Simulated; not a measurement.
# GaMn3N, LDA: a self-consistent calculation at fixed positions

Program: an electronic-structure code (development build), plane waves with its own PAW datasets. The cell is strained, with displaced atoms. It was generated, and needn't be a real material.

## Input

Lengths are in Å, energies in eV and positions fractional. Keys for the starting density, mixing and convergence are left out.

```yaml
crystal:
  lattice:
    - [3.977619, -0.023441, 0.011263]
    - [-0.023441, 4.049941, -0.002261]
    - [0.011263, -0.002261, 3.988255]
  atoms:
    - { symbol: Ga, position: [0.006794, 0.023308, 0.987673] }
    - { symbol: Mn, position: [0.026859, 0.472835, 0.50923] }
    - { symbol: Mn, position: [0.492902, 0.02404, 0.539697] }
    - { symbol: Mn, position: [0.501697, 0.465445, 0.0248] }
    - { symbol: "N", position: [0.467279, 0.499302, 0.499822] }
kpoints:
  mp_grid: { grid: [5, 5, 5], shift: [0.0, 0.0, 0.0] }
magnetization:
  spin_polarized: false
scf:
  occupations: { method: gaussian, width: 0.018 }
  lower_state_search: "off"
hamiltonian:
  pseudopotentials: { kind: paw }
  xc: lda
basis:
  ecutwfc: 420
```

## Result

- Free energy: -15604.0831 eV per cell, -3120.8166 eV per atom (its zero depends on the PAW datasets)
- Energy extrapolated to zero smearing: -15604.0824 eV per cell
- Valence electrons: 63
- k-points at the start of the run: 63
- Spin: not polarised

Electrons near each atom are the smooth valence density's integral over a sphere (radii in Å: Ga 1.40, Mn 1.40, N 1.02). The spheres may overlap, only waves up to 11 Å⁻¹ are summed, and the values aren't ionic charges.

| Atom | Electrons |
|---|---|
| Ga 1 | 12.00 |
| Mn 2 | 15.05 |
| Mn 3 | 14.75 |
| Mn 4 | 14.82 |
| N 5 | 5.10 |

Long-wave Fourier components of the smooth valence density, as the integral over the cell of the density times exp(-iG·r), in electrons:

| h k l | d, Å | Re | Im |
|---|---|---|---|
| 0 1 0 | 4.050 | -5.38 | -8.10 |
| 0 0 1 | 3.988 | -5.33 | 2.60 |
| 1 0 0 | 3.977 | -5.63 | -3.71 |
| 1 -1 0 | 2.854 | 2.29 | 0.69 |
| 0 1 -1 | 2.843 | 2.14 | -4.35 |
| 0 1 1 | 2.840 | 2.63 | 3.90 |
| 1 0 1 | 2.824 | 1.99 | 2.89 |
| 1 1 0 | 2.821 | 1.49 | 2.16 |
| 1 0 -1 | 2.808 | 1.47 | 2.17 |
| 1 -1 1 | 2.326 | 29.6 | -6.18 |
| 1 -1 -1 | 2.316 | 29.7 | 0.37 |
| 1 1 1 | 2.307 | 30.2 | -4.45 |
| 1 1 -1 | 2.300 | 29.8 | 2.18 |
| 0 2 0 | 2.025 | 30.0 | 1.40 |

This state isn't known to be the ground state. Spin polarisation was switched off, and a magnetic state may lie much lower.
